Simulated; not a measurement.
# ThBa2Cu2S5, BLYP: a self-consistent calculation at fixed positions

Program: an electronic-structure code (development build), plane waves with its own PAW datasets. The cell is strained, with displaced atoms. It was generated, and needn't be a real material.

## Input

Lengths are in Å, energies in eV and positions fractional. Keys for the starting density, mixing and convergence are left out.

```yaml
crystal:
  lattice:
    - [0.014297, 4.127936, -0.011807]
    - [6.831043, -2.040415, -0.070919]
    - [-2.616253, 2.078745, -8.36232]
  atoms:
    - { symbol: Th, position: [0.058003, 0.995014, 0.993429] }
    - { symbol: Ba, position: [0.170499, 0.645558, 0.293148] }
    - { symbol: Ba, position: [0.848449, 0.359381, 0.703127] }
    - { symbol: Cu, position: [0.592309, 0.802343, 0.689301] }
    - { symbol: Cu, position: [0.467818, 0.17249, 0.300266] }
    - { symbol: S, position: [0.152214, 0.96563, 0.680826] }
    - { symbol: S, position: [0.853585, 0.009655, 0.310318] }
    - { symbol: S, position: [0.368232, 0.686362, 0.924265] }
    - { symbol: S, position: [0.626158, 0.294913, 0.065602] }
    - { symbol: S, position: [0.50382, 0.503196, 0.498909] }
kpoints:
  mp_grid: { grid: [5, 3, 2], shift: [0.5, 0.0, 0.5] }
magnetization:
  spin_polarized: false
scf:
  occupations: { method: gaussian, width: 0.0266 }
  lower_state_search: "off"
hamiltonian:
  pseudopotentials: { kind: paw }
  xc: blyp
basis:
  ecutwfc: 420
```

## Result

- Free energy: -43019.3228 eV per cell, -4301.9323 eV per atom (its zero depends on the PAW datasets)
- Energy extrapolated to zero smearing: -43019.3228 eV per cell
- Valence electrons: 100
- k-points at the start of the run: 15
- Spin: not polarised

Electrons near each atom are the smooth valence density's integral over a sphere (radii in Å: Th 1.40, Ba 1.40, Cu 1.40, S 1.32). The spheres may overlap, only waves up to 11 Å⁻¹ are summed, and the values aren't ionic charges.

| Atom | Electrons |
|---|---|
| Th 1 | 8.61 |
| Ba 2 | 7.37 |
| Ba 3 | 7.38 |
| Cu 4 | 18.76 |
| Cu 5 | 18.62 |
| S 6 | 5.47 |
| S 7 | 5.47 |
| S 8 | 5.46 |
| S 9 | 5.44 |
| S 10 | 5.51 |

Long-wave Fourier components of the smooth valence density, as the integral over the cell of the density times exp(-iG·r), in electrons:

| h k l | d, Å | Re | Im |
|---|---|---|---|
| 0 0 1 | 8.385 | -7.08 | 0.10 |
| 0 1 0 | 6.547 | 15.3 | 2.25 |
| 0 1 -1 | 6.082 | 29.3 | 1.08 |
| 0 1 1 | 4.561 | -21.3 | -4.35 |
| 0 0 2 | 4.193 | -24.2 | -1.24 |
| 0 1 -2 | 4.111 | -18.9 | -1.14 |
| 1 0 0 | 3.913 | -22.9 | 3.02 |
| 1 -1 1 | 3.905 | -25.0 | 4.51 |
| 1 0 1 | 3.773 | -0.17 | -1.31 |
| 1 -1 0 | 3.748 | -1.12 | -1.84 |
| 0 2 -1 | 3.400 | 30.7 | 2.75 |
| 1 -1 2 | 3.362 | 21.2 | -5.53 |
| 1 0 -1 | 3.356 | 20.8 | -6.57 |
| 0 2 0 | 3.273 | -13.4 | -2.70 |

This state isn't known to be the ground state.
